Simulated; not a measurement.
# Nb2P2Se2As, PBE +U with spin-orbit coupling: a self-consistent calculation at fixed positions

Program: an electronic-structure code (development build), plane waves with its own PAW datasets. The cell is a crystal's, with a point defect. It was generated, and needn't be a real material.

## Input

Lengths are in Å, energies in eV and positions fractional. Keys for the starting density, mixing and convergence are left out.

```yaml
crystal:
  lattice:
    - [-0.021569, 0.015439, 5.243358]
    - [3.732165, 0.018286, -0.015489]
    - [1.90943, 6.751776, -2.609681]
  atoms:
    - { symbol: Nb, position: [0.581854, 0.889956, 0.257574], spin: 1, spin_axis: [0.25506, 0.9019, -0.3486] }
    - { symbol: Nb, position: [0.391718, 0.143274, 0.739266], spin: -1, spin_axis: [0.25506, 0.9019, -0.3486] }
    - { symbol: P, position: [0.204486, 0.510718, 0.01837] }
    - { symbol: P, position: [0.769189, 0.522629, 0.005995] }
    - { symbol: Se, position: [0.192501, 0.749206, 0.408936] }
    - { symbol: Se, position: [0.793005, 0.209454, 0.562621] }
    - { symbol: As, position: [0.998489, 0.006035, 0.070208] }
kpoints:
  mp_grid: { grid: [4, 5, 3], shift: [0.0, 0.0, 0.5] }
magnetization:
  noncollinear: true
  spin_orbit: true
scf:
  occupations: { method: fermi_dirac }
hamiltonian:
  pseudopotentials: { kind: paw_fr }
  xc: pbe
  hubbard:
    projectors: all-electron-ortho-atomic
    sites: [{ species: Nb, l: d, u_eff: 3.7 }]
total_charge: -2
basis:
  ecutwfc: 420
```

## Result

- Free energy: -26376.1079 eV per cell, -3768.0154 eV per atom (its zero depends on the PAW datasets)
- Energy extrapolated to zero smearing: -26376.0574 eV per cell
- Valence electrons: 85
- k-points at the start of the run: 60
- Spin: spinor wavefunctions
- Total spin moment of the cell: about (3.0, -0.6, 2.0) μB

Electrons near each atom are the smooth valence density's integral over a sphere (radii in Å: Nb 1.40, P 1.39, Se 1.40, As 1.40). The spheres may overlap, only waves up to 11 Å⁻¹ are summed, and the values aren't ionic charges. The spin moments are the program's own, under a smooth weight round each atom that overlaps its neighbours', so an atom can show some of a neighbour's spin and they needn't add up to the total.

| Atom | Electrons | Spin moment (x, y, z), μB |
|---|---|---|
| Nb 1 | 11.46 | 1.14, 0.98, 0.50 |
| Nb 2 | 11.29 | 0.79, -1.32, 0.83 |
| P 3 | 5.20 | 0.01, 0.02, 0.00 |
| P 4 | 5.34 | 0.01, 0.01, 0.01 |
| Se 5 | 15.43 | 0.00, 0.01, 0.00 |
| Se 6 | 15.23 | -0.04, 0.02, -0.03 |
| As 7 | 15.23 | 0.02, -0.01, 0.02 |

Eigenvalues of the Hubbard occupation matrices (spin and orbital together):

- Nb 1 4d: 0.14 0.14 0.16 0.24 0.25 0.37 0.43 0.85 0.90 0.93
- Nb 2 4d: 0.09 0.12 0.15 0.16 0.22 0.43 0.48 0.82 0.93 0.94

Long-wave Fourier components of the smooth valence density, as its integral over the cell times exp(-iG·r), in electrons:

| h k l | d, Å | Re | Im |
|---|---|---|---|
| 0 0 1 | 6.750 | -6.70 | -8.76 |
| 1 0 0 | 4.897 | 6.07 | -0.69 |
| 1 0 -1 | 4.878 | 7.37 | 4.72 |
| 0 1 1 | 3.606 | 24.1 | -3.42 |
| 0 1 0 | 3.588 | 20.4 | -0.72 |
| 1 0 1 | 3.425 | 3.24 | -5.91 |
| 1 0 -2 | 3.405 | 7.58 | 11.5 |
| 0 0 2 | 3.375 | 9.15 | -6.90 |
| 1 -1 -1 | 3.052 | 16.6 | -1.64 |
| 1 1 0 | 3.029 | 16.9 | 3.79 |
| 0 1 2 | 2.886 | -22.4 | -10.9 |
| 0 1 -1 | 2.859 | -16.0 | 4.53 |
| 1 -1 -2 | 2.786 | -8.69 | 12.7 |
| 1 -1 0 | 2.776 | -11.9 | 1.54 |

This state isn't known to be the ground state.
